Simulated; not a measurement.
# VTe, PBEsol: a self-consistent calculation at fixed positions

Program: an electronic-structure code (development build), plane waves with its own PAW datasets. The cell is a known structure type with other elements put in, then strained and with its atoms displaced. It was generated, and needn't be a real material.

## Input

Lengths are in Å, energies in eV and positions fractional. Keys for the starting density, mixing and convergence are left out.

```yaml
crystal:
  lattice:
    - [0.006592, 2.822522, 2.795756]
    - [2.812353, 0.004431, 2.797916]
    - [2.814823, 2.827153, 0.001961]
  atoms:
    - { symbol: V, position: [0.99375, 0.007764, 0.971104] }
    - { symbol: Te, position: [0.498532, 0.456021, 0.47781] }
kpoints:
  mp_grid: { grid: [6, 6, 6], shift: [0.5, 0.5, 0.0] }
magnetization:
  spin_polarized: false
scf:
  occupations: { method: fermi_dirac }
  lower_state_search: "off"
hamiltonian:
  pseudopotentials: { kind: paw }
  xc: pbesol
basis:
  ecutwfc: 420
```

## Result

- Free energy: -9786.0231 eV per cell, -4893.0116 eV per atom (its zero depends on the PAW datasets)
- Energy extrapolated to zero smearing: -9785.9281 eV per cell
- Valence electrons: 29
- k-points at the start of the run: 108
- Spin: not polarised

Electrons near each atom are the smooth valence density's integral over a sphere (radii in Å: V 1.40, Te 1.40). The spheres may overlap, only waves up to 11 Å⁻¹ are summed, and the values aren't ionic charges.

| Atom | Electrons |
|---|---|
| V 1 | 11.97 |
| Te 2 | 14.26 |

Long-wave Fourier components of the smooth valence density, as the integral over the cell of the density times exp(-iG·r), in electrons:

| h k l | d, Å | Re | Im |
|---|---|---|---|
| 1 1 1 | 3.249 | -0.47 | -2.68 |
| 0 0 1 | 3.246 | -1.29 | 0.20 |
| 0 1 0 | 3.242 | -0.86 | -3.22 |
| 1 0 0 | 3.239 | -1.24 | 0.26 |
| 1 0 1 | 2.823 | 16.5 | 3.06 |
| 0 1 1 | 2.810 | 15.9 | 4.58 |
| 1 1 0 | 2.796 | 16.3 | 2.37 |
| 1 1 2 | 1.995 | 10.4 | 5.17 |
| 1 -1 0 | 1.988 | 11.4 | -1.06 |
| 0 1 -1 | 1.986 | 11.4 | -0.50 |
| 2 1 1 | 1.986 | 11.0 | 3.68 |
| 1 2 1 | 1.984 | 10.2 | 4.50 |
| 1 0 -1 | 1.981 | 11.5 | -1.57 |
| 2 1 2 | 1.702 | 0.39 | -0.81 |

This state isn't known to be the ground state.
